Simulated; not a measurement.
# Ag4Be4Pb2, r2SCAN with spin-orbit coupling: a self-consistent calculation at fixed positions

Program: an electronic-structure code (development build), plane waves with its own PAW datasets. The cell is a known structure type with other elements put in, at an estimated volume. It was generated, and needn't be a real material.

## Input

Lengths are in Å, energies in eV and positions fractional. Keys for the starting density, mixing and convergence are left out.

```yaml
crystal:
  lattice:
    - [2.807843, 4.323338, 3.245554]
    - [6.034318, 0.0, 0.0]
    - [-2.807843, 4.323338, -3.245554]
  atoms:
    - { symbol: Ag, position: [0.0, 0.5, 0.5] }
    - { symbol: Ag, position: [0.0, 0.0, 0.5] }
    - { symbol: Be, position: [0.641, 0.865, 0.749] }
    - { symbol: Be, position: [0.249, 0.635, 0.141] }
    - { symbol: Be, position: [0.359, 0.135, 0.251] }
    - { symbol: Be, position: [0.751, 0.365, 0.859] }
    - { symbol: Pb, position: [0.375, 0.75, 0.875] }
    - { symbol: Pb, position: [0.625, 0.25, 0.125] }
    - { symbol: Ag, position: [0.5, 0.0, 0.5] }
    - { symbol: Ag, position: [0.0, 0.5, 0.0] }
kpoints:
  mp_grid: { grid: [4, 4, 4], shift: [0.5, 0.5, 0.5] }
magnetization:
  noncollinear: true
  spin_orbit: true
scf:
  occupations: { method: fermi_dirac }
hamiltonian:
  pseudopotentials: { kind: paw_fr }
  xc: r2scan
basis:
  ecutwfc: 500
```

## Result

- Free energy: -54522.5436 eV per cell, -5452.2544 eV per atom (its zero depends on the PAW datasets)
- Energy extrapolated to zero smearing: -54522.4839 eV per cell
- Valence electrons: 112
- k-points at the start of the run: 20
- Spin: spinor wavefunctions, with every site's spin moment under 0.01 μB

Electrons near each atom are the smooth valence density's integral over a sphere (radii in Å: Ag 1.40, Be 1.31, Pb 1.40). The spheres may overlap, only waves up to 11 Å⁻¹ are summed, and the values aren't ionic charges.

| Atom | Electrons |
|---|---|
| Ag 1 | 18.20 |
| Ag 2 | 18.20 |
| Be 3 | 2.59 |
| Be 4 | 2.59 |
| Be 5 | 2.59 |
| Be 6 | 2.59 |
| Pb 7 | 12.39 |
| Pb 8 | 12.39 |
| Ag 9 | 18.23 |
| Ag 10 | 18.23 |

Long-wave Fourier components of the smooth valence density, as its integral over the cell times exp(-iG·r), in electrons:

| h k l | d, Å | Re | Im |
|---|---|---|---|
| 0 0 1 | 5.191 | -15.4 | 0.00 |
| 1 0 0 | 5.191 | 15.4 | 0.00 |
| 0 1 -1 | 4.941 | -17.6 | 0.00 |
| 1 1 0 | 4.941 | -17.6 | 0.00 |
| 1 0 1 | 4.323 | -3.34 | 0.00 |
| 1 0 -1 | 3.246 | -14.1 | 0.00 |
| 1 1 1 | 3.139 | 17.1 | 0.00 |
| 1 -1 1 | 3.139 | -17.1 | 0.00 |
| 0 1 -2 | 3.041 | 13.7 | 0.00 |
| 2 1 0 | 3.041 | -13.7 | 0.00 |
| 1 2 -1 | 3.011 | 13.4 | 0.00 |
| 0 1 1 | 2.781 | -34.1 | 0.00 |
| 1 -1 0 | 2.781 | -34.1 | 0.00 |
| 0 2 -1 | 2.665 | -30.8 | 0.00 |

This state isn't known to be the ground state.
